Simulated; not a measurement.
# Br2N2Hf2, r2SCAN: a self-consistent calculation at fixed positions

Program: an electronic-structure code (development build), plane waves with its own PAW datasets. The cell is strained, with displaced atoms. It was generated, and needn't be a real material.

## Input

Lengths are in Å, energies in eV and positions fractional. Keys for the starting density, mixing and convergence are left out.

```yaml
crystal:
  lattice:
    - [4.21536, -0.013234, -0.045599]
    - [-0.011448, 3.476964, -0.043379]
    - [-0.095751, -0.105301, 8.947908]
  atoms:
    - { symbol: Br, position: [0.272117, 0.299759, 0.335194] }
    - { symbol: Br, position: [0.72167, 0.694171, 0.675321] }
    - { symbol: "N", position: [0.273619, 0.244749, 0.968011] }
    - { symbol: "N", position: [0.721121, 0.749237, 0.033042] }
    - { symbol: Hf, position: [0.257967, 0.759587, 0.112365] }
    - { symbol: Hf, position: [0.755906, 0.290232, 0.900189] }
kpoints:
  mp_grid: { grid: [4, 5, 2], shift: [0.5, 0.0, 0.0] }
magnetization:
  spin_polarized: false
scf:
  occupations: { method: fermi_dirac }
  lower_state_search: "off"
hamiltonian:
  pseudopotentials: { kind: paw }
  xc: r2scan
basis:
  ecutwfc: 500
```

## Result

- Free energy: -37831.9949 eV per cell, -6305.3325 eV per atom (its zero depends on the PAW datasets)
- Energy extrapolated to zero smearing: -37831.9949 eV per cell
- Valence electrons: 76
- k-points at the start of the run: 20
- Spin: not polarised

Electrons near each atom are the smooth valence density's integral over a sphere (radii in Å: Br 1.40, N 1.02, Hf 1.40). The spheres may overlap, only waves up to 11 Å⁻¹ are summed, and the values aren't ionic charges.

| Atom | Electrons |
|---|---|
| Br 1 | 6.21 |
| Br 2 | 6.23 |
| N 3 | 5.03 |
| N 4 | 5.11 |
| Hf 5 | 24.14 |
| Hf 6 | 24.32 |

Long-wave Fourier components of the smooth valence density, as its integral over the cell times exp(-iG·r), in electrons:

| h k l | d, Å | Re | Im |
|---|---|---|---|
| 0 0 1 | 8.944 | 41.9 | -1.31 |
| 0 0 2 | 4.472 | 12.9 | -0.51 |
| 1 0 0 | 4.215 | -3.09 | -0.02 |
| 1 0 -1 | 3.845 | 29.0 | 0.25 |
| 1 0 1 | 3.781 | -30.5 | 2.12 |
| 0 1 0 | 3.476 | -5.92 | 0.50 |
| 0 1 -1 | 3.267 | -19.9 | 3.25 |
| 0 1 1 | 3.214 | 16.3 | -3.73 |
| 1 0 -2 | 3.101 | 26.0 | 0.75 |
| 1 0 2 | 3.035 | -26.7 | 3.94 |
| 0 0 3 | 2.981 | -2.75 | 1.07 |
| 0 1 -2 | 2.777 | -38.0 | 2.20 |
| 0 1 2 | 2.713 | 36.9 | -7.30 |
| 1 -1 0 | 2.691 | -21.0 | -3.66 |

This state isn't known to be the ground state.
